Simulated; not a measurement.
# CBr4, a composed functional: a self-consistent calculation at fixed positions

Program: an electronic-structure code (development build), plane waves with its own PAW datasets. The system is an isolated atom, molecule or cluster in a periodic box.

## Input

Lengths are in Å, energies in eV and positions fractional. Keys for the starting density, mixing and convergence are left out.

```yaml
crystal:
  lattice:
    - [13.151983, 0.0, 0.0]
    - [0.0, 12.825189, 0.0]
    - [0.0, 0.0, 12.716351]
  atoms:
    - { symbol: C, position: [0.472520407, 0.525227793, 0.542090322] }
    - { symbol: Br, position: [0.377091918, 0.613299531, 0.609989801] }
    - { symbol: Br, position: [0.449989994, 0.386700469, 0.603871403] }
    - { symbol: Br, position: [0.459858165, 0.523202508, 0.390010199] }
    - { symbol: Br, position: [0.622908082, 0.561521316, 0.584002498] }
kpoints:
  mp_grid: { grid: [1, 1, 1], shift: [0.0, 0.0, 0.0] }
magnetization:
  spin_polarized: false
scf:
  occupations: { method: fermi_dirac, width: 0.0206 }
  lower_state_search: "off"
hamiltonian:
  pseudopotentials: { kind: paw }
  xc: { exchange: r2scan, correlation: pbe }
basis:
  ecutwfc: 500
```

## Result

- Free energy: -11420.0603 eV per cell, -2284.0121 eV per atom (its zero depends on the PAW datasets)
- Energy extrapolated to zero smearing: -11420.0603 eV per cell
- Valence electrons: 32
- k-points at the start of the run: 1
- Spin: not polarised

Electrons near each atom are the smooth valence density's integral over a sphere (radii in Å: C 1.06, Br 1.40). The spheres may overlap, only waves up to 11 Å⁻¹ are summed, and the values aren't ionic charges.

| Atom | Electrons |
|---|---|
| C 1 | 3.75 |
| Br 2 | 6.24 |
| Br 3 | 6.18 |
| Br 4 | 6.18 |
| Br 5 | 6.06 |

Long-wave Fourier components of the smooth valence density, as its integral over the cell times exp(-iG·r), in electrons:

| h k l | d, Å | Re | Im |
|---|---|---|---|
| 1 0 0 | 13.152 | -26.2 | -4.31 |
| 0 1 0 | 12.825 | -26.6 | 4.06 |
| 0 0 1 | 12.716 | -25.0 | 8.38 |
| 1 1 0 | 9.182 | 22.2 | 0.67 |
| 1 -1 0 | 9.182 | 21.7 | 5.14 |
| 1 0 1 | 9.142 | 21.4 | -2.98 |
| 1 0 -1 | 9.142 | 19.6 | 8.88 |
| 0 1 1 | 9.030 | 20.0 | -9.14 |
| 0 1 -1 | 9.030 | 21.8 | 2.70 |
| 1 1 1 | 7.444 | -17.4 | 3.98 |
| 1 1 -1 | 7.444 | -17.1 | -4.24 |
| 1 -1 1 | 7.444 | -17.3 | 0.21 |
| 1 -1 -1 | 7.444 | -17.1 | -7.68 |
| 2 0 0 | 6.576 | 13.3 | 7.21 |

This state isn't known to be the ground state.
